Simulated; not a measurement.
# Fe2S8Cr6, r2SCAN: a self-consistent calculation at fixed positions

Program: an electronic-structure code (development build), plane waves with its own PAW datasets. The cell is a known structure type with other elements put in, at an estimated volume. It was generated, and needn't be a real material.

## Input

Lengths are in Å, energies in eV and positions fractional. Keys for the starting density, mixing and convergence are left out.

```yaml
crystal:
  lattice:
    - [6.350489, 0.0, 0.0]
    - [-0.146583, 6.313629, 0.0]
    - [-0.811987, -0.674097, 6.241382]
  atoms:
    - { symbol: Fe, position: [0.0951, 0.9997, 0.8431] }
    - { symbol: Fe, position: [0.9049, 0.0003, 0.1569] }
    - { symbol: S, position: [0.1191, 0.733, 0.3634] }
    - { symbol: S, position: [0.8809, 0.267, 0.6366] }
    - { symbol: S, position: [0.2137, 0.2058, 0.1877] }
    - { symbol: S, position: [0.7863, 0.7942, 0.8123] }
    - { symbol: S, position: [0.3885, 0.143, 0.7227] }
    - { symbol: S, position: [0.6115, 0.857, 0.2773] }
    - { symbol: S, position: [0.728, 0.3609, 0.1381] }
    - { symbol: S, position: [0.272, 0.6391, 0.8619] }
    - { symbol: Cr, position: [0.2241, 0.4155, 0.5373] }
    - { symbol: Cr, position: [0.7759, 0.5845, 0.4627] }
    - { symbol: Cr, position: [0.4019, 0.5429, 0.22] }
    - { symbol: Cr, position: [0.5981, 0.4571, 0.78] }
    - { symbol: Cr, position: [0.5491, 0.2225, 0.4087] }
    - { symbol: Cr, position: [0.4509, 0.7775, 0.5913] }
kpoints:
  mp_grid: { grid: [3, 3, 3], shift: [0.0, 0.0, 0.0] }
magnetization:
  spin_polarized: false
scf:
  occupations: { method: tetrahedron }
  lower_state_search: "off"
hamiltonian:
  pseudopotentials: { kind: paw }
  xc: r2scan
basis:
  ecutwfc: 500
```

## Result

- Free energy: -36519.0805 eV per cell, -2282.4425 eV per atom (its zero depends on the PAW datasets)
- Valence electrons: 164
- k-points at the start of the run: 14
- Spin: not polarised

Electrons near each atom are the smooth valence density's integral over a sphere (radii in Å: Fe 1.40, S 1.32, Cr 1.40). The spheres may overlap, only waves up to 11 Å⁻¹ are summed, and the values aren't ionic charges.

| Atom | Electrons |
|---|---|
| Fe 1 | 15.63 |
| Fe 2 | 15.63 |
| S 3 | 5.44 |
| S 4 | 5.44 |
| S 5 | 5.51 |
| S 6 | 5.51 |
| S 7 | 5.58 |
| S 8 | 5.58 |
| S 9 | 5.46 |
| S 10 | 5.46 |
| Cr 11 | 13.63 |
| Cr 12 | 13.63 |
| Cr 13 | 13.67 |
| Cr 14 | 13.67 |
| Cr 15 | 13.69 |
| Cr 16 | 13.69 |

Long-wave Fourier components of the smooth valence density, as its integral over the cell times exp(-iG·r), in electrons:

| h k l | d, Å | Re | Im |
|---|---|---|---|
| 1 0 0 | 6.294 | -15.7 | 0.00 |
| 0 1 0 | 6.277 | -10.9 | 0.00 |
| 0 0 1 | 6.241 | -22.6 | 0.00 |
| 1 0 -1 | 4.755 | 12.6 | 0.00 |
| 0 1 -1 | 4.685 | 27.5 | 0.00 |
| 1 -1 0 | 4.529 | 31.3 | 0.00 |
| 1 1 0 | 4.364 | 28.9 | 0.00 |
| 0 1 1 | 4.206 | 20.4 | 0.00 |
| 1 0 1 | 4.166 | 28.7 | 0.00 |
| 1 1 -1 | 3.893 | 2.49 | 0.00 |
| 1 -1 -1 | 3.696 | 5.38 | 0.00 |
| 1 -1 1 | 3.636 | 29.6 | 0.00 |
| 1 1 1 | 3.327 | 46.6 | 0.00 |
| 2 0 0 | 3.147 | 3.38 | 0.00 |

This state isn't known to be the ground state.
